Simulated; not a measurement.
# Gd8Cu8, PBE: a self-consistent calculation at fixed positions

Program: an electronic-structure code (development build), plane waves with its own PAW datasets. The cell is a slab in vacuum. It was generated, and needn't be a real material.

## Input

Lengths are in Å, energies in eV and positions fractional. Keys for the starting density, mixing and convergence are left out.

```yaml
crystal:
  lattice:
    - [4.904029, 0.0, 0.0]
    - [0.040898, 3.474388, 0.0]
    - [0.0, 0.0, 27.484716]
  atoms:
    - { symbol: Gd, position: [0.237585, 0.521722, 0.037713] }
    - { symbol: Gd, position: [0.783588, 0.537208, 0.127884] }
    - { symbol: Gd, position: [0.261155, 0.539009, 0.221682] }
    - { symbol: Gd, position: [0.818867, 0.497245, 0.315786] }
    - { symbol: Gd, position: [0.336673, 0.457035, 0.414161] }
    - { symbol: Gd, position: [0.824922, 0.482725, 0.490503] }
    - { symbol: Gd, position: [0.319027, 0.48551, 0.586663] }
    - { symbol: Gd, position: [0.849409, 0.526035, 0.671236] }
    - { symbol: Cu, position: [0.776259, 0.001395, 0.046649] }
    - { symbol: Cu, position: [0.305831, 0.069961, 0.133771] }
    - { symbol: Cu, position: [0.789784, 0.981377, 0.226623] }
    - { symbol: Cu, position: [0.27386, 0.899866, 0.313001] }
    - { symbol: Cu, position: [0.78622, 0.071919, 0.400322] }
    - { symbol: Cu, position: [0.310168, 0.016239, 0.490403] }
    - { symbol: Cu, position: [0.821549, 0.018373, 0.590749] }
    - { symbol: Cu, position: [0.305891, 0.065233, 0.673884] }
kpoints:
  mp_grid: { grid: [4, 5, 1], shift: [0.5, 0.5, 0.0] }
magnetization:
  spin_polarized: false
scf:
  occupations: { method: fermi_dirac }
  lower_state_search: "off"
hamiltonian:
  pseudopotentials: { kind: paw }
  xc: pbe
basis:
  ecutwfc: 420
```

## Result

- Free energy: -127603.4093 eV per cell, -7975.2131 eV per atom (its zero depends on the PAW datasets)
- Energy extrapolated to zero smearing: -127600.0975 eV per cell
- Valence electrons: 296
- k-points at the start of the run: 10
- Spin: not polarised

Electrons near each atom are the smooth valence density's integral over a sphere (radii in Å: Gd 1.40, Cu 1.40). The spheres may overlap, only waves up to 11 Å⁻¹ are summed, and the values aren't ionic charges.

| Atom | Electrons |
|---|---|
| Gd 1 | 15.87 |
| Gd 2 | 15.90 |
| Gd 3 | 15.90 |
| Gd 4 | 15.93 |
| Gd 5 | 16.02 |
| Gd 6 | 15.92 |
| Gd 7 | 15.91 |
| Gd 8 | 15.91 |
| Cu 9 | 18.44 |
| Cu 10 | 18.42 |
| Cu 11 | 18.41 |
| Cu 12 | 18.42 |
| Cu 13 | 18.53 |
| Cu 14 | 18.56 |
| Cu 15 | 18.48 |
| Cu 16 | 18.39 |

Long-wave Fourier components of the smooth valence density, as its integral over the cell times exp(-iG·r), in electrons:

| h k l | d, Å | Re | Im |
|---|---|---|---|
| 0 0 1 | 27.485 | -63.8 | -77.3 |
| 0 0 2 | 13.742 | 14.7 | -64.6 |
| 0 0 3 | 9.162 | 23.8 | -13.2 |
| 0 0 4 | 6.871 | -15.3 | -1.12 |
| 0 0 5 | 5.497 | -7.27 | -42.6 |
| 1 0 0 | 4.904 | 8.21 | -1.81 |
| 1 0 1 | 4.827 | 5.73 | 2.16 |
| 1 0 -1 | 4.827 | -2.47 | 3.54 |
| 1 0 2 | 4.619 | -6.79 | -0.58 |
| 1 0 -2 | 4.619 | -1.84 | 7.14 |
| 0 0 6 | 4.581 | 12.6 | -6.09 |
| 1 0 3 | 4.323 | 12.6 | 11.6 |
| 1 0 -3 | 4.323 | 8.48 | -3.49 |
| 1 0 4 | 3.991 | 13.5 | -16.8 |

This state isn't known to be the ground state.
